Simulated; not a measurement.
# Ru2S2Tl, HSE06: a self-consistent calculation at fixed positions

Program: an electronic-structure code (development build), plane waves with its own PAW datasets. The cell is a known structure type with other elements put in, at an estimated volume. It was generated, and needn't be a real material.

## Input

Lengths are in Å, energies in eV and positions fractional. Keys for the starting density, mixing and convergence are left out.

```yaml
crystal:
  lattice:
    - [0.0, 3.868224, 0.0]
    - [3.868224, 0.0, 0.0]
    - [1.934112, 1.934112, -6.513347]
  atoms:
    - { symbol: Ru, position: [0.75, 0.25, 0.5] }
    - { symbol: Ru, position: [0.25, 0.75, 0.5] }
    - { symbol: S, position: [0.36, 0.36, 0.28] }
    - { symbol: S, position: [0.64, 0.64, 0.72] }
    - { symbol: Tl, position: [0.0, 0.0, 0.0] }
kpoints:
  mp_grid: { grid: [3, 3, 2], shift: [0, 0, 0] }
magnetization:
  spin_polarized: false
scf:
  occupations: { method: fermi_dirac }
hamiltonian:
  pseudopotentials: { kind: paw }
  xc: hse06
basis:
  ecutwfc: 420
```

## Result

The hybrid ran on the mesh above. Its free energy and density were then corrected to a 5×5×3 mesh, by adding the change that a PBE run showed between the two meshes.

- Free energy: -25014.3287 eV per cell, -5002.8657 eV per atom (its zero depends on the PAW datasets)
- Valence electrons: 57
- k-points at the start of the run: 8
- Spin: not polarised

Electrons near each atom are the smooth valence density's integral over a sphere (radii in Å: Ru 1.40, S 1.32, Tl 1.40). The spheres may overlap, only waves up to 11 Å⁻¹ are summed, and the values aren't ionic charges.

| Atom | Electrons |
|---|---|
| Ru 1 | 15.34 |
| Ru 2 | 15.34 |
| S 3 | 5.50 |
| S 4 | 5.50 |
| Tl 5 | 11.16 |

Long-wave Fourier components of the smooth valence density, as its integral over the cell times exp(-iG·r), in electrons:

| h k l | d, Å | Re | Im |
|---|---|---|---|
| 0 0 1 | 6.513 | -19.3 | 0.00 |
| 0 1 0 | 3.708 | 3.98 | 0.00 |
| 1 0 0 | 3.708 | 3.98 | 0.00 |
| 0 1 1 | 3.708 | 3.97 | 0.00 |
| 1 0 1 | 3.708 | 3.97 | 0.00 |
| 0 0 2 | 3.257 | 22.8 | 0.00 |
| 0 1 2 | 2.888 | 10.8 | 0.00 |
| 0 1 -1 | 2.888 | 10.8 | 0.00 |
| 1 0 2 | 2.888 | 10.8 | 0.00 |
| 1 0 -1 | 2.888 | 10.8 | 0.00 |
| 1 1 1 | 2.735 | -7.06 | 0.00 |
| 1 -1 0 | 2.735 | -7.08 | 0.00 |
| 1 1 0 | 2.522 | 21.1 | 0.00 |
| 1 -1 1 | 2.522 | 21.1 | 0.00 |

This state isn't known to be the ground state.
